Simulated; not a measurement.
# PbTiO3, PBE0: a self-consistent calculation at fixed positions

Program: an electronic-structure code (development build), plane waves with its own PAW datasets. The cell matches entry 2107525 of the Crystallography Open Database, at 0.995 times its volume per atom.

## Input

Lengths are in Å, energies in eV and positions fractional. Keys for the starting density, mixing and convergence are left out.

```yaml
crystal:
  lattice:
    - [3.9272129, 0.0, 0.0]
    - [0.0, 3.9272129, 0.0]
    - [0.0, 0.0, 4.06138444]
  atoms:
    - { symbol: Pb, position: [0.0, 0.0, 0.0] }
    - { symbol: Ti, position: [0.5, 0.5, 0.5284] }
    - { symbol: O, position: [0.5, 0.5, 0.084] }
    - { symbol: O, position: [0.5, 0.0, 0.582] }
    - { symbol: O, position: [0.0, 0.5, 0.582] }
kpoints:
  mp_grid: { grid: [2, 2, 2], shift: [0, 0, 0] }
magnetization:
  spin_polarized: false
scf:
  occupations: { method: fermi_dirac }
hamiltonian:
  pseudopotentials: { kind: paw }
  xc: pbe0
basis:
  ecutwfc: 420
```

## Result

The hybrid ran on the mesh above. Its free energy and density were then corrected to a 5×5×5 mesh, by adding the change that a PBE run showed between the two meshes.

- Free energy: -16112.3735 eV per cell, -3222.4747 eV per atom (its zero depends on the PAW datasets)
- Valence electrons: 44
- k-points at the start of the run: 6
- Spin: not polarised

Electrons near each atom are the smooth valence density's integral over a sphere (radii in Å: Pb 1.40, Ti 1.40, O 0.95). The spheres may overlap, only waves up to 11 Å⁻¹ are summed, and the values aren't ionic charges.

| Atom | Electrons |
|---|---|
| Pb 1 | 11.77 |
| Ti 2 | 11.89 |
| O 3 | 5.74 |
| O 4 | 5.75 |
| O 5 | 5.75 |

Long-wave Fourier components of the smooth valence density, as its integral over the cell times exp(-iG·r), in electrons:

| h k l | d, Å | Re | Im |
|---|---|---|---|
| 0 0 1 | 4.061 | -3.57 | 3.98 |
| 0 1 0 | 3.927 | -4.30 | 0.00 |
| 1 0 0 | 3.927 | -4.30 | 0.00 |
| 0 1 1 | 2.823 | 9.89 | 0.99 |
| 0 1 -1 | 2.823 | 9.89 | -0.99 |
| 1 0 1 | 2.823 | 9.89 | 0.99 |
| 1 0 -1 | 2.823 | 9.89 | -0.99 |
| 1 1 0 | 2.777 | 9.20 | 0.00 |
| 1 -1 0 | 2.777 | 9.20 | 0.00 |
| 1 1 1 | 2.292 | 9.32 | -4.45 |
| 1 1 -1 | 2.292 | 9.32 | 4.45 |
| 1 -1 1 | 2.292 | 9.32 | -4.45 |
| 1 -1 -1 | 2.292 | 9.32 | 4.45 |
| 0 0 2 | 2.031 | 13.6 | -9.78 |

This state isn't known to be the ground state.
